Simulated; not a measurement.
# TmLi4O6K2, PBEsol: a self-consistent calculation at fixed positions

Program: an electronic-structure code (development build), plane waves with its own PAW datasets. The cell is a known structure type with other elements put in, at an estimated volume. It was generated, and needn't be a real material.

## Input

Lengths are in Å, energies in eV and positions fractional. Keys for the starting density, mixing and convergence are left out.

```yaml
crystal:
  lattice:
    - [6.130828, 0.0, 0.0]
    - [-3.065414, 5.309457, 0.0]
    - [0.0, 0.0, 5.284272]
  atoms:
    - { symbol: Tm, position: [0.0, 0.0, 0.0] }
    - { symbol: Li, position: [0.5, 0.5, 0.0] }
    - { symbol: Li, position: [0.5, 0.0, 0.0] }
    - { symbol: Li, position: [0.0, 0.5, 0.0] }
    - { symbol: O, position: [0.1592, 0.8408, 0.2164] }
    - { symbol: O, position: [0.1592, 0.3184, 0.2164] }
    - { symbol: O, position: [0.6816, 0.8408, 0.2164] }
    - { symbol: O, position: [0.8408, 0.1592, 0.7836] }
    - { symbol: O, position: [0.3184, 0.1592, 0.7836] }
    - { symbol: O, position: [0.8408, 0.6816, 0.7836] }
    - { symbol: K, position: [0.3333, 0.6667, 0.6259] }
    - { symbol: K, position: [0.6667, 0.3333, 0.3741] }
    - { symbol: Li, position: [0.0, 0.0, 0.5] }
kpoints:
  mp_grid: { grid: [4, 4, 4], shift: [0.0, 0.0, 0.5] }
magnetization:
  spin_polarized: false
scf:
  occupations: { method: fermi_dirac }
  lower_state_search: "off"
hamiltonian:
  pseudopotentials: { kind: paw }
  xc: pbesol
basis:
  ecutwfc: 420
```

## Result

- Free energy: -20008.8316 eV per cell, -1539.1409 eV per atom (its zero depends on the PAW datasets)
- Energy extrapolated to zero smearing: -20008.6627 eV per cell
- Valence electrons: 89
- k-points at the start of the run: 20
- Spin: not polarised

Electrons near each atom are the smooth valence density's integral over a sphere (radii in Å: Tm 1.40, Li 1.40, O 0.95, K 1.40). The spheres may overlap, only waves up to 11 Å⁻¹ are summed, and the values aren't ionic charges.

| Atom | Electrons |
|---|---|
| Tm 1 | 21.94 |
| Li 2 | 3.05 |
| Li 3 | 3.05 |
| Li 4 | 3.05 |
| O 5 | 5.56 |
| O 6 | 5.56 |
| O 7 | 5.56 |
| O 8 | 5.56 |
| O 9 | 5.56 |
| O 10 | 5.56 |
| K 11 | 7.83 |
| K 12 | 7.83 |
| Li 13 | 2.96 |

Long-wave Fourier components of the smooth valence density, as its integral over the cell times exp(-iG·r), in electrons:

| h k l | d, Å | Re | Im |
|---|---|---|---|
| 0 1 0 | 5.309 | 20.1 | 0.00 |
| 1 0 0 | 5.309 | 20.1 | 0.00 |
| 1 -1 0 | 5.309 | 20.1 | 0.00 |
| 0 0 1 | 5.284 | 21.5 | 0.00 |
| 0 1 1 | 3.745 | 19.4 | 0.00 |
| 0 1 -1 | 3.745 | 18.5 | 0.00 |
| 1 0 1 | 3.745 | 18.5 | 0.00 |
| 1 0 -1 | 3.745 | 19.4 | 0.00 |
| 1 -1 1 | 3.745 | 19.4 | 0.00 |
| 1 -1 -1 | 3.745 | 18.5 | 0.00 |
| 1 1 0 | 3.065 | 16.9 | 0.00 |
| 1 -2 0 | 3.065 | 16.9 | 0.00 |
| 2 -1 0 | 3.065 | 16.9 | 0.00 |
| 0 2 0 | 2.655 | 4.77 | 0.00 |

This state isn't known to be the ground state.
